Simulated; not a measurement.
# Ni2SrBi2, a composed functional: a self-consistent calculation at fixed positions

Program: an electronic-structure code (development build), plane waves with its own PAW datasets. The cell is a known structure type with other elements put in, then strained and with its atoms displaced. It was generated, and needn't be a real material.

## Input

Lengths are in Å, energies in eV and positions fractional. Keys for the starting density, mixing and convergence are left out.

```yaml
crystal:
  lattice:
    - [-0.004851, 4.589229, -0.0558]
    - [4.543781, -0.004851, -0.008507]
    - [2.279742, 2.359597, -5.32793]
  atoms:
    - { symbol: Ni, position: [0.798312, 0.259282, 0.511022] }
    - { symbol: Ni, position: [0.260585, 0.757963, 0.469202] }
    - { symbol: Sr, position: [0.998084, 0.945987, 0.029613] }
    - { symbol: Bi, position: [0.377192, 0.390605, 0.271913] }
    - { symbol: Bi, position: [0.658166, 0.643058, 0.740384] }
kpoints:
  mp_grid: { grid: [3, 3, 2], shift: [0, 0, 0] }
magnetization:
  spin_polarized: false
scf:
  occupations: { method: fermi_dirac }
hamiltonian:
  pseudopotentials: { kind: paw }
  xc:
    exchange: pbe
    correlation: pbe
    exx: { coeff: 0.233, omega: 0.31 }
basis:
  ecutwfc: 420
```

## Result

The hybrid ran on the mesh above. Its free energy and density were then corrected to a 4×4×4 mesh, by adding the change that a PBE run showed between the two meshes.

- Free energy: -40023.2599 eV per cell, -8004.6520 eV per atom (its zero depends on the PAW datasets)
- Valence electrons: 76
- k-points at the start of the run: 10
- Spin: not polarised

Electrons near each atom are the smooth valence density's integral over a sphere (radii in Å: Ni 1.38, Sr 1.40, Bi 1.40). The spheres may overlap, only waves up to 11 Å⁻¹ are summed, and the values aren't ionic charges.

| Atom | Electrons |
|---|---|
| Ni 1 | 17.73 |
| Ni 2 | 17.77 |
| Sr 3 | 8.05 |
| Bi 4 | 13.16 |
| Bi 5 | 13.07 |

Long-wave Fourier components of the smooth valence density, as its integral over the cell times exp(-iG·r), in electrons:

| h k l | d, Å | Re | Im |
|---|---|---|---|
| 0 0 1 | 5.295 | -27.6 | -3.31 |
| 1 0 1 | 4.249 | -16.2 | 2.07 |
| 0 1 1 | 4.181 | -2.81 | 2.93 |
| 1 0 0 | 4.172 | -3.31 | 0.89 |
| 0 1 0 | 4.170 | -8.79 | 3.69 |
| 1 -1 0 | 3.232 | -6.29 | 2.00 |
| 1 1 1 | 3.225 | -5.68 | 1.37 |
| 1 0 2 | 2.832 | 25.2 | -4.25 |
| 0 1 2 | 2.793 | 9.04 | -2.82 |
| 0 1 -1 | 2.782 | 11.5 | 1.74 |
| 1 1 2 | 2.779 | 27.2 | -2.48 |
| 1 -1 1 | 2.777 | 29.0 | -3.80 |
| 1 0 -1 | 2.765 | 16.3 | -0.12 |
| 1 -1 -1 | 2.741 | 27.1 | -5.72 |

This state isn't known to be the ground state.
